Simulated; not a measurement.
# Ag2AsKO4, r2SCAN: a self-consistent calculation at fixed positions

Program: an electronic-structure code (development build), plane waves with its own PAW datasets. The cell is strained, with displaced atoms. It was generated, and needn't be a real material.

## Input

Lengths are in Å, energies in eV and positions fractional. Keys for the starting density, mixing and convergence are left out.

```yaml
crystal:
  lattice:
    - [-2.933619, 2.93984, 3.538966]
    - [2.951187, -2.834983, 3.466201]
    - [2.982771, 2.884135, -3.451556]
  atoms:
    - { symbol: Ag, position: [0.260696, 0.742118, 0.483019] }
    - { symbol: Ag, position: [0.721761, 0.226861, 0.504844] }
    - { symbol: As, position: [0.00995, 0.025263, 0.020333] }
    - { symbol: K, position: [0.496465, 0.487603, 0.99959] }
    - { symbol: O, position: [0.002049, 0.656629, 0.976437] }
    - { symbol: O, position: [0.298264, 0.303658, 0.327855] }
    - { symbol: O, position: [0.688104, 0.032255, 0.006321] }
    - { symbol: O, position: [0.959441, 0.959065, 0.671048] }
kpoints:
  mp_grid: { grid: [4, 4, 4], shift: [0.5, 0.5, 0.5] }
magnetization:
  spin_polarized: false
scf:
  occupations: { method: fermi_dirac, width: 0.0173 }
  lower_state_search: "off"
hamiltonian:
  pseudopotentials: { kind: paw }
  xc: r2scan
basis:
  ecutwfc: 500
```

## Result

- Free energy: -23887.2622 eV per cell, -2985.9078 eV per atom (its zero depends on the PAW datasets)
- Energy extrapolated to zero smearing: -23887.2622 eV per cell
- Valence electrons: 86
- k-points at the start of the run: 32
- Spin: not polarised

Electrons near each atom are the smooth valence density's integral over a sphere (radii in Å: Ag 1.40, As 1.40, K 1.40, O 0.95). The spheres may overlap, only waves up to 11 Å⁻¹ are summed, and the values aren't ionic charges.

| Atom | Electrons |
|---|---|
| Ag 1 | 17.96 |
| Ag 2 | 18.00 |
| As 3 | 16.68 |
| K 4 | 7.86 |
| O 5 | 5.64 |
| O 6 | 5.90 |
| O 7 | 5.73 |
| O 8 | 5.80 |

Long-wave Fourier components of the smooth valence density, as its integral over the cell times exp(-iG·r), in electrons:

| h k l | d, Å | Re | Im |
|---|---|---|---|
| 1 0 0 | 4.544 | 8.39 | 0.08 |
| 0 1 0 | 4.537 | 12.4 | -2.50 |
| 1 0 -1 | 4.517 | 18.2 | 0.54 |
| 0 1 -1 | 4.412 | 8.62 | -1.48 |
| 0 0 1 | 4.190 | -6.88 | -2.03 |
| 1 -1 0 | 4.121 | -7.73 | 2.19 |
| 1 1 -1 | 3.501 | -14.4 | -3.99 |
| 1 -1 -1 | 2.967 | 29.3 | 0.10 |
| 1 -1 1 | 2.911 | 31.1 | -0.91 |
| 1 1 0 | 2.720 | 33.7 | 14.2 |
| 2 0 -1 | 2.692 | 36.5 | -10.3 |
| 1 1 -2 | 2.655 | 33.4 | 13.6 |
| 0 2 -1 | 2.645 | 36.6 | -10.6 |
| 0 1 1 | 2.502 | 0.39 | 5.04 |

This state isn't known to be the ground state.
